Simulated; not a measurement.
# Sb2Be2Br2S4, r2SCAN: a self-consistent calculation at fixed positions

Program: an electronic-structure code (development build), plane waves with its own PAW datasets. The cell is a known structure type with other elements put in, at an estimated volume. It was generated, and needn't be a real material.

## Input

Lengths are in Å, energies in eV and positions fractional. Keys for the starting density, mixing and convergence are left out.

```yaml
crystal:
  lattice:
    - [0.0, 3.722225, 0.0]
    - [6.125432, -1.861113, 0.0]
    - [0.17721, 0.0, -9.146192]
  atoms:
    - { symbol: Sb, position: [0.28673, 0.57346, 0.31185] }
    - { symbol: Sb, position: [0.71327, 0.42654, 0.68815] }
    - { symbol: Be, position: [0.0, 0.0, 0.0] }
    - { symbol: Be, position: [0.0, 0.0, 0.5] }
    - { symbol: Br, position: [0.36487, 0.72974, 0.92411] }
    - { symbol: Br, position: [0.63513, 0.27026, 0.07589] }
    - { symbol: S, position: [0.35424, 0.70848, 0.54971] }
    - { symbol: S, position: [0.64576, 0.29152, 0.45029] }
    - { symbol: S, position: [0.91539, 0.83078, 0.25877] }
    - { symbol: S, position: [0.08461, 0.16922, 0.74123] }
kpoints:
  mp_grid: { grid: [5, 3, 2], shift: [0.5, 0.0, 0.5] }
magnetization:
  spin_polarized: false
scf:
  occupations: { method: fermi_dirac }
  lower_state_search: "off"
hamiltonian:
  pseudopotentials: { kind: paw }
  xc: r2scan
total_charge: 2
basis:
  ecutwfc: 500
```

## Result

- Free energy: -22410.3522 eV per cell, -2241.0352 eV per atom (its zero depends on the PAW datasets)
- Energy extrapolated to zero smearing: -22410.2836 eV per cell
- Valence electrons: 70
- k-points at the start of the run: 15
- Spin: not polarised

Electrons near each atom are the smooth valence density's integral over a sphere (radii in Å: Sb 1.40, Be 1.31, Br 1.40, S 1.32). The spheres may overlap, only waves up to 11 Å⁻¹ are summed, and the values aren't ionic charges.

| Atom | Electrons |
|---|---|
| Sb 1 | 12.97 |
| Sb 2 | 12.97 |
| Be 3 | 1.12 |
| Be 4 | 1.17 |
| Br 5 | 5.94 |
| Br 6 | 5.94 |
| S 7 | 5.31 |
| S 8 | 5.31 |
| S 9 | 5.24 |
| S 10 | 5.24 |

Long-wave Fourier components of the smooth valence density, as its integral over the cell times exp(-iG·r), in electrons:

| h k l | d, Å | Re | Im |
|---|---|---|---|
| 0 0 1 | 9.146 | -10.1 | 0.00 |
| 0 1 0 | 6.124 | -19.3 | 0.00 |
| 0 1 1 | 5.135 | 19.1 | 0.00 |
| 0 1 -1 | 5.044 | -1.32 | 0.00 |
| 0 0 2 | 4.573 | -10.2 | 0.00 |
| 0 1 2 | 3.699 | -0.62 | 0.00 |
| 0 1 -2 | 3.631 | 18.1 | 0.00 |
| 1 -1 0 | 3.561 | -6.64 | 0.00 |
| 1 0 0 | 3.561 | -6.64 | 0.00 |
| 1 0 1 | 3.325 | -9.34 | 0.00 |
| 1 -1 -1 | 3.325 | -9.34 | 0.00 |
| 1 0 -1 | 3.312 | 11.0 | 0.00 |
| 1 -1 1 | 3.312 | 11.0 | 0.00 |
| 0 2 0 | 3.062 | -1.76 | 0.00 |

This state isn't known to be the ground state.
